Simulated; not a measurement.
# B4Zn4Ba2, PBE: a self-consistent calculation at fixed positions

Program: an electronic-structure code (development build), plane waves with its own PAW datasets. The cell is a known structure type with other elements put in, at an estimated volume. It was generated, and needn't be a real material.

## Input

Lengths are in Å, energies in eV and positions fractional. Keys for the starting density, mixing and convergence are left out.

```yaml
crystal:
  lattice:
    - [4.149358, 0.0, 0.0]
    - [0.0, 4.149358, 0.0]
    - [0.0, 0.0, 10.023929]
  atoms:
    - { symbol: B, position: [0.0, 0.5, 0.866] }
    - { symbol: B, position: [0.5, 0.0, 0.134] }
    - { symbol: Zn, position: [0.0, 0.5, 0.614] }
    - { symbol: Zn, position: [0.5, 0.0, 0.386] }
    - { symbol: Ba, position: [0.0, 0.5, 0.248] }
    - { symbol: Ba, position: [0.5, 0.0, 0.752] }
    - { symbol: B, position: [0.0, 0.0, 0.5] }
    - { symbol: B, position: [0.5, 0.5, 0.5] }
    - { symbol: Zn, position: [0.0, 0.0, 0.0] }
    - { symbol: Zn, position: [0.5, 0.5, 0.0] }
kpoints:
  mp_grid: { grid: [4, 4, 2], shift: [0.0, 0.0, 0.0] }
magnetization:
  spin_polarized: false
scf:
  occupations: { method: cold, width: 0.2569 }
  lower_state_search: "off"
hamiltonian:
  pseudopotentials: { kind: paw }
  xc: pbe
basis:
  ecutwfc: 420
```

## Result

- Free energy: -25793.7163 eV per cell, -2579.3716 eV per atom (its zero depends on the PAW datasets)
- Energy extrapolated to zero smearing: -25793.7252 eV per cell
- Valence electrons: 80
- k-points at the start of the run: 12
- Spin: not polarised

Electrons near each atom are the smooth valence density's integral over a sphere (radii in Å: B 1.15, Zn 1.40, Ba 1.40). The spheres may overlap, only waves up to 11 Å⁻¹ are summed, and the values aren't ionic charges.

| Atom | Electrons |
|---|---|
| B 1 | 2.34 |
| B 2 | 2.34 |
| Zn 3 | 11.40 |
| Zn 4 | 11.40 |
| Ba 5 | 7.48 |
| Ba 6 | 7.48 |
| B 7 | 2.32 |
| B 8 | 2.32 |
| Zn 9 | 11.30 |
| Zn 10 | 11.30 |

Long-wave Fourier components of the smooth valence density, as its integral over the cell times exp(-iG·r), in electrons:

| h k l | d, Å | Re | Im |
|---|---|---|---|
| 0 0 1 | 10.024 | 4.03 | 0.00 |
| 0 0 2 | 5.012 | 14.5 | 0.00 |
| 0 1 1 | 3.834 | 0.00 | -5.29 |
| 0 1 -1 | 3.834 | 0.00 | 5.29 |
| 1 0 1 | 3.834 | 0.00 | 5.29 |
| 1 0 -1 | 3.834 | 0.00 | -5.29 |
| 0 0 3 | 3.341 | 21.6 | 0.00 |
| 0 1 2 | 3.196 | 0.00 | 14.5 |
| 0 1 -2 | 3.196 | 0.00 | -14.5 |
| 1 0 2 | 3.196 | 0.00 | -14.5 |
| 1 0 -2 | 3.196 | 0.00 | 14.5 |
| 1 1 0 | 2.934 | -6.54 | 0.00 |
| 1 -1 0 | 2.934 | -6.54 | 0.00 |
| 1 1 1 | 2.816 | 24.5 | 0.00 |

This state isn't known to be the ground state.
